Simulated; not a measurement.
# FeSnCu2S4, r2SCAN +U: a self-consistent calculation at fixed positions

Program: an electronic-structure code (development build), plane waves with its own PAW datasets. The cell matches entry 1011151 of the Crystallography Open Database, at 0.972 times its volume per atom.

## Input

Lengths are in Å, energies in eV and positions fractional. Keys for the starting density, mixing and convergence are left out.

```yaml
crystal:
  lattice:
    - [-2.70450173, 2.70450173, 5.31241412]
    - [2.70450173, -2.70450173, 5.31241412]
    - [2.70450173, 2.70450173, -5.31241412]
  atoms:
    - { symbol: Fe, position: [0.0, 0.0, 0.0] }
    - { symbol: Sn, position: [0.5, 0.5, 0.0] }
    - { symbol: Cu, position: [0.25, 0.75, 0.5] }
    - { symbol: Cu, position: [0.75, 0.25, 0.5] }
    - { symbol: S, position: [0.377, 0.377, 0.49] }
    - { symbol: S, position: [0.623, 0.113, 0.0] }
    - { symbol: S, position: [0.887, 0.887, 0.51] }
    - { symbol: S, position: [0.113, 0.623, 0.0] }
kpoints:
  mp_grid: { grid: [4, 4, 5], shift: [0.5, 0.5, 0.0] }
magnetization:
  spin_polarized: true
scf:
  occupations: { method: fermi_dirac, width: 0.0519 }
hamiltonian:
  pseudopotentials: { kind: paw }
  xc: r2scan
  hubbard:
    projectors: all-electron-ortho-atomic
    sites:
      - { species: Cu, l: d, u_eff: 2.04 }
      - { species: Fe, l: d, u_eff: 1.81 }
basis:
  ecutwfc: 500
```

## Result

- Free energy: -27413.0790 eV per cell, -3426.6349 eV per atom (its zero depends on the PAW datasets)
- Energy extrapolated to zero smearing: -27413.0790 eV per cell
- Valence electrons: 92
- k-points at the start of the run: 26
- Spin: collinear
- Total spin moment of the cell: about 4.0 μB

Electrons near each atom are the smooth valence density's integral over a sphere (radii in Å: Fe 1.40, Sn 1.40, Cu 1.40, S 1.32). The spheres may overlap, only waves up to 11 Å⁻¹ are summed, and the values aren't ionic charges. The spin moments are the program's own, from other spheres that don't overlap.

| Atom | Electrons | Spin moment, μB |
|---|---|---|
| Fe 1 | 15.43 | 3.37 |
| Sn 2 | 12.43 | 0.00 |
| Cu 3 | 18.85 | 0.04 |
| Cu 4 | 18.85 | 0.04 |
| S 5 | 5.53 | 0.04 |
| S 6 | 5.53 | 0.04 |
| S 7 | 5.53 | 0.04 |
| S 8 | 5.53 | 0.04 |

Long-wave Fourier components of the smooth valence density, as its integral over the cell times exp(-iG·r), in electrons:

| h k l | d, Å | Re | Im |
|---|---|---|---|
| 1 1 -1 | 5.312 | -10.9 | 0.00 |
| 0 1 0 | 4.820 | 3.23 | 0.00 |
| 0 1 -1 | 4.820 | 3.23 | 0.00 |
| 1 0 0 | 4.820 | 3.23 | 0.00 |
| 1 0 -1 | 4.820 | 3.23 | 0.00 |
| 1 -1 0 | 3.825 | -9.75 | 0.00 |
| 0 0 1 | 3.825 | -9.75 | 0.00 |
| 0 2 -1 | 3.104 | 49.5 | -11.2 |
| 1 1 0 | 3.104 | 49.5 | 11.2 |
| 1 1 -2 | 3.104 | 49.5 | 11.2 |
| 2 0 -1 | 3.104 | 49.5 | -11.2 |
| 1 2 -2 | 2.963 | 3.00 | 0.00 |
| 1 2 -1 | 2.963 | 3.00 | 0.00 |
| 2 1 -2 | 2.963 | 3.00 | 0.00 |

This state isn't known to be the ground state.
